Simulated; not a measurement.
# Li3SmBi2, PBE: a self-consistent calculation at fixed positions

Program: an electronic-structure code (development build), plane waves with its own PAW datasets. The cell is strained, with displaced atoms. It was generated, and needn't be a real material.

## Input

Lengths are in Å, energies in eV and positions fractional. Keys for the starting density, mixing and convergence are left out.

```yaml
crystal:
  lattice:
    - [2.373894, 4.082831, -0.022902]
    - [-2.36048, 4.075086, -0.000909]
    - [-0.034899, -0.021814, 7.467179]
  atoms:
    - { symbol: Li, position: [0.318809, 0.337807, 0.679567], spin: 0.0 }
    - { symbol: Li, position: [0.650848, 0.637595, 0.365332], spin: 0.0 }
    - { symbol: Li, position: [0.06076, 0.0245, 0.512904], spin: 0.0 }
    - { symbol: Sm, position: [0.011946, 0.010725, 0.996503], spin: 5.0 }
    - { symbol: Bi, position: [0.35824, 0.307226, 0.22889], spin: 0.0 }
    - { symbol: Bi, position: [0.652311, 0.613887, 0.744831], spin: 0.0 }
kpoints:
  mp_grid: { grid: [5, 5, 3], shift: [0.0, 0.5, 0.5] }
magnetization:
  spin_polarized: true
scf:
  occupations: { method: cold, width: 0.2399 }
hamiltonian:
  pseudopotentials: { kind: paw }
  xc: pbe
basis:
  ecutwfc: 420
```

## Result

- Free energy: -33655.1947 eV per cell, -5609.1991 eV per atom (its zero depends on the PAW datasets)
- Energy extrapolated to zero smearing: -33655.1972 eV per cell
- Valence electrons: 55
- k-points at the start of the run: 38
- Spin: collinear
- Total spin moment of the cell: about 5.4 μB

Electrons near each atom are the smooth valence density's integral over a sphere (radii in Å: Li 1.40, Sm 1.40, Bi 1.40). The spheres may overlap, only waves up to 11 Å⁻¹ are summed, and the values aren't ionic charges. The spin moments are the program's own, from other spheres that don't overlap.

| Atom | Electrons | Spin moment, μB |
|---|---|---|
| Li 1 | 2.78 | -0.01 |
| Li 2 | 2.70 | -0.01 |
| Li 3 | 2.53 | -0.01 |
| Sm 4 | 13.71 | 5.52 |
| Bi 5 | 12.98 | -0.04 |
| Bi 6 | 13.05 | -0.03 |

Long-wave Fourier components of the smooth valence density, as its integral over the cell times exp(-iG·r), in electrons:

| h k l | d, Å | Re | Im |
|---|---|---|---|
| 0 0 1 | 7.467 | 9.90 | 1.04 |
| 1 0 0 | 4.100 | -1.77 | -1.41 |
| 0 1 0 | 4.089 | -0.97 | -4.20 |
| 1 1 0 | 4.079 | 4.71 | -4.38 |
| 0 0 2 | 3.733 | -8.33 | -2.62 |
| 1 0 -1 | 3.611 | 20.9 | -2.49 |
| 0 1 1 | 3.594 | -2.93 | -5.47 |
| 1 1 -1 | 3.588 | -6.06 | -1.94 |
| 0 1 -1 | 3.579 | 21.4 | 1.40 |
| 1 0 1 | 3.578 | -3.20 | -0.60 |
| 1 1 1 | 3.571 | 22.9 | 5.03 |
| 1 0 -2 | 2.776 | 22.6 | -1.98 |
| 0 1 2 | 2.764 | 14.3 | 2.40 |
| 1 1 -2 | 2.762 | 10.4 | -3.07 |

This state isn't known to be the ground state. An open f shell has many self-consistent states, and a run often ends in a higher one.
